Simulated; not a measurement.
# O4S, LDA with spin-orbit coupling: a self-consistent calculation at fixed positions

Program: an electronic-structure code (development build), plane waves with its own PAW datasets. The cell is a known structure type with other elements put in, at an estimated volume, with no exact symmetry. It was generated, and needn't be a real material.

## Input

Lengths are in Å, energies in eV and positions fractional. Keys for the starting density, mixing and convergence are left out.

```yaml
crystal:
  lattice:
    - [1.70570768, 2.84487494, -0.01907597]
    - [-1.67402395, 2.82658257, -0.03624404]
    - [0.02967963, -0.0552158, 5.87830509]
  atoms:
    - { symbol: O, position: [0.340329, 0.341685, 0.273618] }
    - { symbol: O, position: [0.66824, 0.7072, 0.707782] }
    - { symbol: S, position: [0.006742, 0.943459, 0.988102] }
    - { symbol: O, position: [0.355848, 0.327081, 0.648452] }
    - { symbol: O, position: [0.631297, 0.68699, 0.371453] }
kpoints:
  mp_grid: { grid: [6, 6, 3], shift: [0.0, 0.5, 0.0] }
magnetization:
  noncollinear: true
  spin_orbit: true
scf:
  occupations: { method: gaussian, width: 0.0291 }
hamiltonian:
  pseudopotentials: { kind: paw_fr }
  xc: lda
basis:
  ecutwfc: 420
```

## Result

- Free energy: -3070.8049 eV per cell, -614.1610 eV per atom (its zero depends on the PAW datasets)
- Energy extrapolated to zero smearing: -3070.8037 eV per cell
- Valence electrons: 30
- k-points at the start of the run: 54
- Spin: spinor wavefunctions, with every site's spin moment under 0.01 μB

Electrons near each atom are the smooth valence density's integral over a sphere (radii in Å: O 0.95, S 1.32). The spheres may overlap, only waves up to 11 Å⁻¹ are summed, and the values aren't ionic charges.

| Atom | Electrons |
|---|---|
| O 1 | 5.14 |
| O 2 | 5.18 |
| S 3 | 4.68 |
| O 4 | 5.20 |
| O 5 | 5.16 |

Long-wave Fourier components of the smooth valence density, as its integral over the cell times exp(-iG·r), in electrons:

| h k l | d, Å | Re | Im |
|---|---|---|---|
| 0 0 1 | 5.877 | -4.62 | 0.64 |
| 0 0 2 | 2.939 | -6.60 | -0.33 |
| 1 0 0 | 2.917 | -7.30 | -0.24 |
| 0 1 0 | 2.889 | -4.77 | 1.38 |
| 1 1 0 | 2.835 | -5.86 | 1.52 |
| 1 0 -1 | 2.614 | 7.60 | -0.90 |
| 1 0 1 | 2.612 | 3.86 | -0.28 |
| 0 1 -1 | 2.612 | 5.76 | -1.05 |
| 0 1 1 | 2.574 | 2.82 | 0.54 |
| 1 1 -1 | 2.573 | 3.92 | 2.03 |
| 1 1 1 | 2.535 | 5.10 | 0.08 |
| 0 1 -2 | 2.079 | 6.79 | 0.58 |
| 1 0 -2 | 2.071 | 6.65 | 0.51 |
| 1 0 2 | 2.069 | 1.92 | 0.83 |

This state isn't known to be the ground state.
